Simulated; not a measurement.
# V2O8Mn4, PBE +U: a self-consistent calculation at fixed positions

Program: an electronic-structure code (development build), plane waves with its own PAW datasets. The cell is a known structure type with other elements put in, at an estimated volume. It was generated, and needn't be a real material.

## Input

Lengths are in Å, energies in eV and positions fractional. Keys for the starting density, mixing and convergence are left out.

```yaml
crystal:
  lattice:
    - [-2.9647413, 2.9647413, 4.18483403]
    - [2.9647413, -2.9647413, 4.18483403]
    - [2.9647413, 2.9647413, -4.18483403]
  atoms:
    - { symbol: V, position: [0.875, 0.125, 0.75], spin: 2.0 }
    - { symbol: V, position: [0.125, 0.875, 0.25], spin: 2.0 }
    - { symbol: O, position: [0.2598, 0.7415, 0.5183] }
    - { symbol: O, position: [0.7415, 0.7232, 0.4817] }
    - { symbol: O, position: [0.7232, 0.7415, 0.9817] }
    - { symbol: O, position: [0.7415, 0.2598, 0.0183] }
    - { symbol: O, position: [0.7402, 0.2585, 0.4817] }
    - { symbol: O, position: [0.2585, 0.7402, 0.9817] }
    - { symbol: O, position: [0.2768, 0.2585, 0.0183] }
    - { symbol: O, position: [0.2585, 0.2768, 0.5183] }
    - { symbol: Mn, position: [0.5, 0.5, 0.0], spin: 4.5 }
    - { symbol: Mn, position: [0.5, 0.0, 0.0], spin: -4.5 }
    - { symbol: Mn, position: [0.0, 0.5, 0.5], spin: -4.5 }
    - { symbol: Mn, position: [0.5, 0.5, 0.5], spin: -4.5 }
kpoints:
  mp_grid: { grid: [4, 4, 4], shift: [0.5, 0.5, 0.5] }
magnetization:
  spin_polarized: true
scf:
  occupations: { method: methfessel_paxton, width: 0.061 }
hamiltonian:
  pseudopotentials: { kind: paw }
  xc: pbe
  hubbard:
    projectors: all-electron-ortho-atomic
    sites:
      - { species: Mn, l: d, u_eff: 2.55 }
      - { species: V, l: d, u_eff: 2.88 }
basis:
  ecutwfc: 420
```

## Result

- Free energy: -25955.3466 eV per cell, -1853.9533 eV per atom (its zero depends on the PAW datasets)
- Energy extrapolated to zero smearing: -25955.3461 eV per cell
- Valence electrons: 134
- k-points at the start of the run: 22
- Spin: collinear
- Total spin moment of the cell: about -22.0 μB

Electrons near each atom are the smooth valence density's integral over a sphere (radii in Å: V 1.40, O 0.95, Mn 1.40). The spheres may overlap, only waves up to 11 Å⁻¹ are summed, and the values aren't ionic charges. The spin moments are the program's own, from other spheres that don't overlap.

| Atom | Electrons | Spin moment, μB |
|---|---|---|
| V 1 | 12.66 | -1.68 |
| V 2 | 12.66 | -1.68 |
| O 3 | 5.78 | 0.00 |
| O 4 | 5.78 | 0.00 |
| O 5 | 5.78 | 0.00 |
| O 6 | 5.78 | 0.00 |
| O 7 | 5.78 | 0.00 |
| O 8 | 5.78 | 0.00 |
| O 9 | 5.78 | 0.00 |
| O 10 | 5.78 | 0.00 |
| Mn 11 | 14.95 | -3.75 |
| Mn 12 | 14.95 | -3.75 |
| Mn 13 | 14.95 | -3.75 |
| Mn 14 | 14.95 | -3.75 |

Long-wave Fourier components of the smooth valence density, as its integral over the cell times exp(-iG·r), in electrons:

| h k l | d, Å | Re | Im |
|---|---|---|---|
| 0 1 0 | 4.838 | -14.0 | 0.00 |
| 0 1 -1 | 4.838 | 14.0 | 0.00 |
| 1 0 0 | 4.838 | -14.0 | 0.00 |
| 1 0 -1 | 4.838 | -14.0 | 0.00 |
| 1 -1 1 | 2.965 | -16.8 | 0.00 |
| 1 -1 -1 | 2.965 | 16.8 | 0.00 |
| 0 2 -1 | 2.962 | -16.8 | 0.00 |
| 1 1 0 | 2.962 | 16.8 | 0.00 |
| 1 1 -2 | 2.962 | -16.8 | 0.00 |
| 2 0 -1 | 2.962 | 16.8 | 0.00 |
| 0 1 1 | 2.528 | 27.8 | 0.00 |
| 0 1 -2 | 2.528 | -27.8 | 0.00 |
| 1 0 1 | 2.528 | -27.8 | 0.00 |
| 1 0 -2 | 2.528 | -27.8 | 0.00 |

This state isn't known to be the ground state.
